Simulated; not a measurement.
# Au3Ga3As3, r2SCAN: a self-consistent calculation at fixed positions

Program: an electronic-structure code (development build), plane waves with its own PAW datasets. The cell is a known structure type with other elements put in, then strained and with its atoms displaced. It was generated, and needn't be a real material.

## Input

Lengths are in Å, energies in eV and positions fractional. Keys for the starting density, mixing and convergence are left out.

```yaml
crystal:
  lattice:
    - [7.544358, -0.001846, -0.000568]
    - [-3.773778, 6.539507, 0.000986]
    - [-0.00026, 0.000371, 3.45183]
  atoms:
    - { symbol: Au, position: [0.984626, 0.982571, 0.088322] }
    - { symbol: Au, position: [0.327943, 0.695733, 0.627705] }
    - { symbol: Au, position: [0.69658, 0.328161, 0.43037] }
    - { symbol: Ga, position: [0.279644, 0.998242, 0.548152] }
    - { symbol: Ga, position: [0.739285, 0.761499, 0.522482] }
    - { symbol: Ga, position: [0.980323, 0.268566, 0.495022] }
    - { symbol: As, position: [0.631769, 0.975951, 0.987478] }
    - { symbol: As, position: [0.37986, 0.374404, 0.927973] }
    - { symbol: As, position: [0.03016, 0.652191, 0.010055] }
kpoints:
  mp_grid: { grid: [3, 3, 5], shift: [0.0, 0.0, 0.5] }
magnetization:
  spin_polarized: false
scf:
  occupations: { method: fermi_dirac }
  lower_state_search: "off"
hamiltonian:
  pseudopotentials: { kind: paw }
  xc: r2scan
basis:
  ecutwfc: 500
```

## Result

- Free energy: -65452.1281 eV per cell, -7272.4587 eV per atom (its zero depends on the PAW datasets)
- Energy extrapolated to zero smearing: -65452.0580 eV per cell
- Valence electrons: 141
- k-points at the start of the run: 23
- Spin: not polarised

Electrons near each atom are the smooth valence density's integral over a sphere (radii in Å: Au 1.40, Ga 1.40, As 1.40). The spheres may overlap, only waves up to 11 Å⁻¹ are summed, and the values aren't ionic charges.

| Atom | Electrons |
|---|---|
| Au 1 | 18.13 |
| Au 2 | 17.99 |
| Au 3 | 17.83 |
| Ga 4 | 11.96 |
| Ga 5 | 12.14 |
| Ga 6 | 12.01 |
| As 7 | 14.05 |
| As 8 | 13.71 |
| As 9 | 13.96 |

Long-wave Fourier components of the smooth valence density, as its integral over the cell times exp(-iG·r), in electrons:

| h k l | d, Å | Re | Im |
|---|---|---|---|
| 0 1 0 | 6.539 | 10.5 | 6.52 |
| 1 -1 0 | 6.536 | -3.22 | 2.72 |
| 1 0 0 | 6.534 | 6.30 | 2.52 |
| 1 -2 0 | 3.775 | 16.1 | 6.90 |
| 1 1 0 | 3.773 | 15.8 | 7.55 |
| 2 -1 0 | 3.772 | 4.14 | -2.70 |
| 0 0 1 | 3.452 | -6.98 | 5.82 |
| 0 2 0 | 3.269 | -7.15 | 12.8 |
| 2 -2 0 | 3.268 | 9.38 | 1.61 |
| 2 0 0 | 3.267 | -4.07 | 5.61 |
| 0 1 1 | 3.053 | -2.62 | 0.27 |
| 1 -1 -1 | 3.053 | 22.3 | 4.58 |
| 0 1 -1 | 3.052 | 17.1 | 12.0 |
| 1 0 -1 | 3.052 | -9.60 | 9.68 |

This state isn't known to be the ground state.
